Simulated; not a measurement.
# Te2OsSc6, a composed functional: a self-consistent calculation at fixed positions

Program: an electronic-structure code (development build), plane waves with its own PAW datasets. The cell is disordered. It was generated, and needn't be a real material.

## Input

Lengths are in Å, energies in eV and positions fractional. Keys for the starting density, mixing and convergence are left out.

```yaml
crystal:
  lattice:
    - [5.962443, 0.298033, -0.08878]
    - [-0.089011, 5.441164, 0.573182]
    - [-0.323069, 0.811599, 6.466037]
  atoms:
    - { symbol: Te, position: [0.789072, 0.149315, 0.059795] }
    - { symbol: Te, position: [0.0842, 0.331596, 0.791727] }
    - { symbol: Os, position: [0.464411, 0.447065, 0.143141] }
    - { symbol: Sc, position: [0.62774, 0.406135, 0.652552] }
    - { symbol: Sc, position: [0.170462, 0.162314, 0.428892] }
    - { symbol: Sc, position: [0.940427, 0.659185, 0.262854] }
    - { symbol: Sc, position: [0.35566, 0.968463, 0.076953] }
    - { symbol: Sc, position: [0.993968, 0.828717, 0.804911] }
    - { symbol: Sc, position: [0.63809, 0.958016, 0.46513] }
kpoints:
  mp_grid: { grid: [3, 4, 3], shift: [0.0, 0.0, 0.5] }
magnetization:
  spin_polarized: false
scf:
  occupations: { method: fermi_dirac }
  lower_state_search: "off"
hamiltonian:
  pseudopotentials: { kind: paw }
  xc: { exchange: { rpbe: 0.69, b88: 0.31 }, correlation: vwn5 }
basis:
  ecutwfc: 420
```

## Result

- Free energy: -38573.5018 eV per cell, -4285.9446 eV per atom (its zero depends on the PAW datasets)
- Energy extrapolated to zero smearing: -38573.3046 eV per cell
- Valence electrons: 114
- k-points at the start of the run: 19
- Spin: not polarised

Electrons near each atom are the smooth valence density's integral over a sphere (radii in Å: Te 1.40, Os 1.40, Sc 1.40). The spheres may overlap, only waves up to 11 Å⁻¹ are summed, and the values aren't ionic charges.

| Atom | Electrons |
|---|---|
| Te 1 | 14.53 |
| Te 2 | 14.50 |
| Os 3 | 14.68 |
| Sc 4 | 9.59 |
| Sc 5 | 9.68 |
| Sc 6 | 9.59 |
| Sc 7 | 9.75 |
| Sc 8 | 9.74 |
| Sc 9 | 9.71 |

Long-wave Fourier components of the smooth valence density, as its integral over the cell times exp(-iG·r), in electrons:

| h k l | d, Å | Re | Im |
|---|---|---|---|
| 0 0 1 | 6.338 | 12.8 | -6.03 |
| 1 0 0 | 5.954 | 5.83 | 5.32 |
| 0 1 0 | 5.322 | 2.88 | -19.5 |
| 0 1 1 | 4.636 | 4.68 | -8.49 |
| 1 0 -1 | 4.492 | -0.55 | -17.2 |
| 1 0 1 | 4.201 | 1.72 | 14.2 |
| 1 1 0 | 4.062 | 1.52 | 5.45 |
| 1 -1 0 | 3.880 | 6.66 | -1.25 |
| 0 1 -1 | 3.679 | -5.84 | 0.10 |
| 1 -1 -1 | 3.673 | -2.97 | 1.86 |
| 1 1 1 | 3.643 | 22.3 | 3.80 |
| 1 1 -1 | 3.234 | 9.61 | 4.78 |
| 0 0 2 | 3.169 | -3.60 | -9.57 |
| 0 1 2 | 3.050 | 17.1 | 1.40 |

This state isn't known to be the ground state.
